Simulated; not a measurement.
# Na2Sc2Te4, a composed functional: a self-consistent calculation at fixed positions

Program: an electronic-structure code (development build), plane waves with its own PAW datasets. The cell is strained, with displaced atoms. It was generated, and needn't be a real material.

## Input

Lengths are in Å, energies in eV and positions fractional. Keys for the starting density, mixing and convergence are left out.

```yaml
crystal:
  lattice:
    - [6.39876, 3.688914, -0.003683]
    - [-2.107563, 3.644995, -0.034274]
    - [2.160134, 1.174935, 7.590337]
  atoms:
    - { symbol: Na, position: [0.003454, 0.009619, 0.001042] }
    - { symbol: Na, position: [0.497995, 0.495707, 0.995489] }
    - { symbol: Sc, position: [0.013148, 0.506911, 0.498287] }
    - { symbol: Sc, position: [0.496376, 0.986819, 0.506648] }
    - { symbol: Te, position: [0.261933, 0.514766, 0.726216] }
    - { symbol: Te, position: [0.756476, 0.014787, 0.715327] }
    - { symbol: Te, position: [0.229248, 0.00762, 0.286074] }
    - { symbol: Te, position: [0.748329, 0.497313, 0.285014] }
kpoints:
  mp_grid: { grid: [3, 4, 3], shift: [0.5, 0.0, 0.5] }
magnetization:
  spin_polarized: false
scf:
  occupations: { method: gaussian, width: 0.0192 }
  lower_state_search: "off"
hamiltonian:
  pseudopotentials: { kind: paw }
  xc: { exchange: b88, correlation: vwn5 }
basis:
  ecutwfc: 420
```

## Result

- Free energy: -35581.8757 eV per cell, -4447.7345 eV per atom (its zero depends on the PAW datasets)
- Energy extrapolated to zero smearing: -35581.8757 eV per cell
- Valence electrons: 104
- k-points at the start of the run: 19
- Spin: not polarised

Electrons near each atom are the smooth valence density's integral over a sphere (radii in Å: Na 1.40, Sc 1.40, Te 1.40). The spheres may overlap, only waves up to 11 Å⁻¹ are summed, and the values aren't ionic charges.

| Atom | Electrons |
|---|---|
| Na 1 | 8.20 |
| Na 2 | 8.19 |
| Sc 3 | 9.44 |
| Sc 4 | 9.41 |
| Te 5 | 14.31 |
| Te 6 | 14.29 |
| Te 7 | 14.31 |
| Te 8 | 14.28 |

Long-wave Fourier components of the smooth valence density, as its integral over the cell times exp(-iG·r), in electrons:

| h k l | d, Å | Re | Im |
|---|---|---|---|
| 0 0 1 | 7.591 | -14.7 | 0.70 |
| 1 0 0 | 7.028 | 1.20 | -1.09 |
| 1 0 1 | 6.194 | -0.03 | -3.06 |
| 1 0 -1 | 4.511 | -0.55 | 2.40 |
| 0 1 0 | 4.210 | -0.04 | -0.43 |
| 1 0 2 | 3.875 | 0.76 | 0.30 |
| 0 0 2 | 3.795 | -12.3 | 1.54 |
| 0 1 -1 | 3.707 | -0.06 | -1.35 |
| 0 1 1 | 3.657 | -1.52 | -1.30 |
| 2 0 1 | 3.645 | 3.07 | 1.00 |
| 1 1 0 | 3.618 | 4.32 | -0.36 |
| 1 -1 0 | 3.606 | 0.86 | 1.05 |
| 2 0 0 | 3.514 | -14.4 | -1.51 |
| 1 -1 1 | 3.498 | -14.0 | -2.34 |

This state isn't known to be the ground state.
